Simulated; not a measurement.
# SrS, PBE: a self-consistent calculation at fixed positions

Program: an electronic-structure code (development build), plane waves with its own PAW datasets. The cell is a known structure type with other elements put in, at an estimated volume. It was generated, and needn't be a real material.

## Input

Lengths are in Å, energies in eV and positions fractional. Keys for the starting density, mixing and convergence are left out.

```yaml
crystal:
  lattice:
    - [0.0, 3.012797, 3.012797]
    - [3.012797, 0.0, 3.012797]
    - [3.012797, 3.012797, 0.0]
  atoms:
    - { symbol: Sr, position: [0.0, 0.0, 0.0] }
    - { symbol: S, position: [0.5, 0.5, 0.5] }
kpoints:
  mp_grid: { grid: [5, 5, 5], shift: [0.0, 0.0, 0.0] }
magnetization:
  spin_polarized: false
scf:
  occupations: { method: fermi_dirac }
  lower_state_search: "off"
hamiltonian:
  pseudopotentials: { kind: paw }
  xc: pbe
basis:
  ecutwfc: 420
```

## Result

- Free energy: -4450.6113 eV per cell, -2225.3057 eV per atom (its zero depends on the PAW datasets)
- Energy extrapolated to zero smearing: -4450.6113 eV per cell
- Valence electrons: 16
- k-points at the start of the run: 10
- Spin: not polarised

Electrons near each atom are the smooth valence density's integral over a sphere (radii in Å: Sr 1.40, S 1.32). The spheres may overlap, only waves up to 11 Å⁻¹ are summed, and the values aren't ionic charges.

| Atom | Electrons |
|---|---|
| Sr 1 | 8.04 |
| S 2 | 5.37 |

Long-wave Fourier components of the smooth valence density, as its integral over the cell times exp(-iG·r), in electrons:

| h k l | d, Å | Re | Im |
|---|---|---|---|
| 0 1 0 | 3.479 | 2.03 | 0.00 |
| 1 0 0 | 3.479 | 2.03 | 0.00 |
| 1 1 1 | 3.479 | 2.03 | 0.00 |
| 0 0 1 | 3.479 | 2.03 | 0.00 |
| 0 1 1 | 3.013 | 7.41 | 0.00 |
| 1 0 1 | 3.013 | 7.41 | 0.00 |
| 1 1 0 | 3.013 | 7.41 | 0.00 |
| 1 2 1 | 2.130 | 3.70 | 0.00 |
| 2 1 1 | 2.130 | 3.70 | 0.00 |
| 0 1 -1 | 2.130 | 3.70 | 0.00 |
| 1 0 -1 | 2.130 | 3.70 | 0.00 |
| 1 1 2 | 2.130 | 3.70 | 0.00 |
| 1 -1 0 | 2.130 | 3.70 | 0.00 |
| 0 1 2 | 1.817 | 1.39 | 0.00 |

This state isn't known to be the ground state.
